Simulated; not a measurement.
# TbB6, a composed functional +U: a self-consistent calculation at fixed positions

Program: an electronic-structure code (development build), plane waves with its own PAW datasets. The cell is a known structure type with other elements put in, at an estimated volume. It was generated, and needn't be a real material.

## Input

Lengths are in Å, energies in eV and positions fractional. Keys for the starting density, mixing and convergence are left out.

```yaml
crystal:
  lattice:
    - [4.10483202, 0.0, 0.0]
    - [0.0, 4.10483202, 0.0]
    - [0.0, 0.0, 4.10483202]
  atoms:
    - { symbol: Tb, position: [0.5, 0.5, 0.5] }
    - { symbol: B, position: [0.0, 0.0, 0.2972] }
    - { symbol: B, position: [0.0, 0.0, 0.7028] }
    - { symbol: B, position: [0.2972, 0.0, 0.0] }
    - { symbol: B, position: [0.7028, 0.0, 0.0] }
    - { symbol: B, position: [0.0, 0.2972, 0.0] }
    - { symbol: B, position: [0.0, 0.7028, 0.0] }
kpoints:
  mp_grid: { grid: [5, 5, 5], shift: [0.0, 0.0, 0.0] }
magnetization:
  spin_polarized: false
scf:
  occupations: { method: fermi_dirac }
hamiltonian:
  pseudopotentials: { kind: paw }
  xc: { exchange: rpw86, correlation: vwn5 }
  hubbard:
    projectors: all-electron-ortho-atomic
    sites: [{ species: Tb, l: f, u_eff: 2.52 }]
basis:
  ecutwfc: 420
```

## Result

- Free energy: -11057.4392 eV per cell, -1579.6342 eV per atom (its zero depends on the PAW datasets)
- Energy extrapolated to zero smearing: -11057.3610 eV per cell
- Valence electrons: 37
- k-points at the start of the run: 63 (the crystal's symmetry wasn't imposed)
- Spin: not polarised

Electrons near each atom are the smooth valence density's integral over a sphere (radii in Å: Tb 1.40, B 1.15). The spheres may overlap, only waves up to 11 Å⁻¹ are summed, and the values aren't ionic charges.

| Atom | Electrons |
|---|---|
| Tb 1 | 16.78 |
| B 2 | 3.73 |
| B 3 | 3.73 |
| B 4 | 3.73 |
| B 5 | 3.73 |
| B 6 | 3.73 |
| B 7 | 3.73 |

Eigenvalues of the Hubbard occupation matrices (for one spin):

- Tb 1 4f: 0.03 0.04 0.24 1.00 1.00 1.00 1.00

Long-wave Fourier components of the smooth valence density, as its integral over the cell times exp(-iG·r), in electrons:

| h k l | d, Å | Re | Im |
|---|---|---|---|
| 0 0 1 | 4.105 | -7.03 | 0.00 |
| 0 1 0 | 4.105 | -7.03 | 0.00 |
| 1 0 0 | 4.105 | -7.02 | 0.00 |
| 0 1 1 | 2.903 | 12.5 | 0.00 |
| 0 1 -1 | 2.903 | 12.5 | 0.00 |
| 1 0 1 | 2.903 | 12.5 | 0.00 |
| 1 0 -1 | 2.903 | 12.5 | 0.00 |
| 1 1 0 | 2.903 | 12.5 | 0.00 |
| 1 -1 0 | 2.903 | 12.5 | 0.00 |
| 1 1 1 | 2.370 | -11.3 | 0.00 |
| 1 1 -1 | 2.370 | -11.3 | 0.00 |
| 1 -1 1 | 2.370 | -11.3 | 0.00 |
| 1 -1 -1 | 2.370 | -11.3 | 0.00 |
| 0 0 2 | 2.052 | 9.53 | 0.00 |

This state isn't known to be the ground state.
